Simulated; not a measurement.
# Tm2Pt4, PBEsol: a self-consistent calculation at fixed positions

Program: an electronic-structure code (development build), plane waves with its own PAW datasets. The cell matches entry 2310232 of the Crystallography Open Database, at 1.042 times its volume per atom.

## Input

Lengths are in Å, energies in eV and positions fractional. Keys for the starting density, mixing and convergence are left out.

```yaml
crystal:
  lattice:
    - [0.0, 3.83034734, 3.83034734]
    - [3.83034734, 0.0, 3.83034734]
    - [3.83034734, 3.83034734, 0.0]
  atoms:
    - { symbol: Tm, position: [0.0, 0.0, 0.0] }
    - { symbol: Tm, position: [0.25, 0.25, 0.25] }
    - { symbol: Pt, position: [0.625, 0.625, 0.625] }
    - { symbol: Pt, position: [0.125, 0.625, 0.625] }
    - { symbol: Pt, position: [0.625, 0.625, 0.125] }
    - { symbol: Pt, position: [0.625, 0.125, 0.625] }
kpoints:
  mp_grid: { grid: [4, 4, 4], shift: [0.0, 0.0, 0.0] }
magnetization:
  spin_polarized: false
scf:
  occupations: { method: fermi_dirac }
  lower_state_search: "off"
hamiltonian:
  pseudopotentials: { kind: paw }
  xc: pbesol
basis:
  ecutwfc: 420
```

## Result

- Free energy: -75132.3506 eV per cell, -12522.0584 eV per atom (its zero depends on the PAW datasets)
- Energy extrapolated to zero smearing: -75131.9196 eV per cell
- Valence electrons: 118
- k-points at the start of the run: 8
- Spin: not polarised

Electrons near each atom are the smooth valence density's integral over a sphere (radii in Å: Tm 1.40, Pt 1.40). The spheres may overlap, only waves up to 11 Å⁻¹ are summed, and the values aren't ionic charges.

| Atom | Electrons |
|---|---|
| Tm 1 | 20.93 |
| Tm 2 | 20.93 |
| Pt 3 | 17.09 |
| Pt 4 | 17.09 |
| Pt 5 | 17.09 |
| Pt 6 | 17.09 |

Long-wave Fourier components of the smooth valence density, as its integral over the cell times exp(-iG·r), in electrons:

| h k l | d, Å | Re | Im |
|---|---|---|---|
| 0 0 1 | 4.423 | -1.17 | 1.17 |
| 0 1 0 | 4.423 | -1.17 | 1.17 |
| 1 0 0 | 4.423 | -1.17 | 1.17 |
| 1 1 1 | 4.423 | -1.17 | -1.17 |
| 0 1 -1 | 2.708 | 29.5 | 0.00 |
| 1 0 -1 | 2.708 | 29.5 | 0.00 |
| 1 1 2 | 2.708 | 29.5 | 0.00 |
| 1 2 1 | 2.708 | 29.5 | 0.00 |
| 1 -1 0 | 2.708 | 29.5 | 0.00 |
| 2 1 1 | 2.708 | 29.5 | 0.00 |
| 0 1 2 | 2.310 | 24.6 | 24.6 |
| 0 2 1 | 2.310 | 24.6 | 24.6 |
| 1 0 2 | 2.310 | 24.6 | 24.6 |
| 1 1 -1 | 2.310 | 24.6 | -24.6 |

This state isn't known to be the ground state.
